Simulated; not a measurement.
# Sr2Br4O8, PBE: a self-consistent calculation at fixed positions

Program: an electronic-structure code (development build), plane waves with its own PAW datasets. The cell is a known structure type with other elements put in, then strained and with its atoms displaced. It was generated, and needn't be a real material.

## Input

Lengths are in Å, energies in eV and positions fractional. Keys for the starting density, mixing and convergence are left out.

```yaml
crystal:
  lattice:
    - [6.40361, -0.041881, -0.002609]
    - [3.24646, -6.606938, -0.063387]
    - [0.002608, -0.058215, -6.186321]
  atoms:
    - { symbol: Sr, position: [0.262037, 0.484506, 0.75525] }
    - { symbol: Sr, position: [0.740349, 0.501893, 0.237032] }
    - { symbol: Br, position: [0.547827, 0.877041, 0.746056] }
    - { symbol: Br, position: [0.944751, 0.132174, 0.786773] }
    - { symbol: Br, position: [0.406582, 0.145791, 0.246856] }
    - { symbol: Br, position: [0.069404, 0.859761, 0.300965] }
    - { symbol: O, position: [0.513442, 0.676793, 0.913397] }
    - { symbol: O, position: [0.070195, 0.290539, 0.896572] }
    - { symbol: O, position: [0.678379, 0.322743, 0.594352] }
    - { symbol: O, position: [0.786407, 0.711355, 0.589497] }
    - { symbol: O, position: [0.506381, 0.320209, 0.090552] }
    - { symbol: O, position: [0.951156, 0.731561, 0.083708] }
    - { symbol: O, position: [0.321342, 0.704496, 0.36557] }
    - { symbol: O, position: [0.207943, 0.28773, 0.388032] }
kpoints:
  mp_grid: { grid: [3, 3, 3], shift: [0.0, 0.5, 0.5] }
magnetization:
  spin_polarized: false
scf:
  occupations: { method: fermi_dirac }
  lower_state_search: "off"
hamiltonian:
  pseudopotentials: { kind: paw }
  xc: pbe
basis:
  ecutwfc: 420
```

## Result

- Free energy: -22748.1516 eV per cell, -1624.8680 eV per atom (its zero depends on the PAW datasets)
- Energy extrapolated to zero smearing: -22748.1432 eV per cell
- Valence electrons: 96
- k-points at the start of the run: 14
- Spin: not polarised

Electrons near each atom are the smooth valence density's integral over a sphere (radii in Å: Sr 1.40, Br 1.40, O 0.95). The spheres may overlap, only waves up to 11 Å⁻¹ are summed, and the values aren't ionic charges.

| Atom | Electrons |
|---|---|
| Sr 1 | 8.00 |
| Sr 2 | 8.00 |
| Br 3 | 6.52 |
| Br 4 | 6.21 |
| Br 5 | 7.45 |
| Br 6 | 7.21 |
| O 7 | 5.55 |
| O 8 | 5.57 |
| O 9 | 5.45 |
| O 10 | 5.60 |
| O 11 | 5.55 |
| O 12 | 5.46 |
| O 13 | 5.87 |
| O 14 | 5.92 |

Long-wave Fourier components of the smooth valence density, as its integral over the cell times exp(-iG·r), in electrons:

| h k l | d, Å | Re | Im |
|---|---|---|---|
| 0 1 0 | 6.585 | -15.3 | -0.56 |
| 0 0 1 | 6.186 | 2.00 | -1.09 |
| 1 1 0 | 5.789 | -1.32 | -1.42 |
| 1 0 0 | 5.729 | -3.69 | -1.53 |
| 0 1 1 | 4.551 | 0.11 | -1.18 |
| 0 1 -1 | 4.467 | -3.21 | -1.41 |
| 1 1 1 | 4.245 | 2.83 | -1.48 |
| 1 0 -1 | 4.219 | 4.13 | -0.30 |
| 1 1 -1 | 4.208 | -3.80 | 2.05 |
| 1 0 1 | 4.187 | -3.68 | 0.18 |
| 1 2 0 | 3.643 | -1.37 | 1.73 |
| 1 -1 0 | 3.598 | 10.1 | -1.48 |
| 0 2 0 | 3.292 | -20.8 | 3.15 |
| 2 1 0 | 3.202 | 3.47 | 3.39 |

This state isn't known to be the ground state.
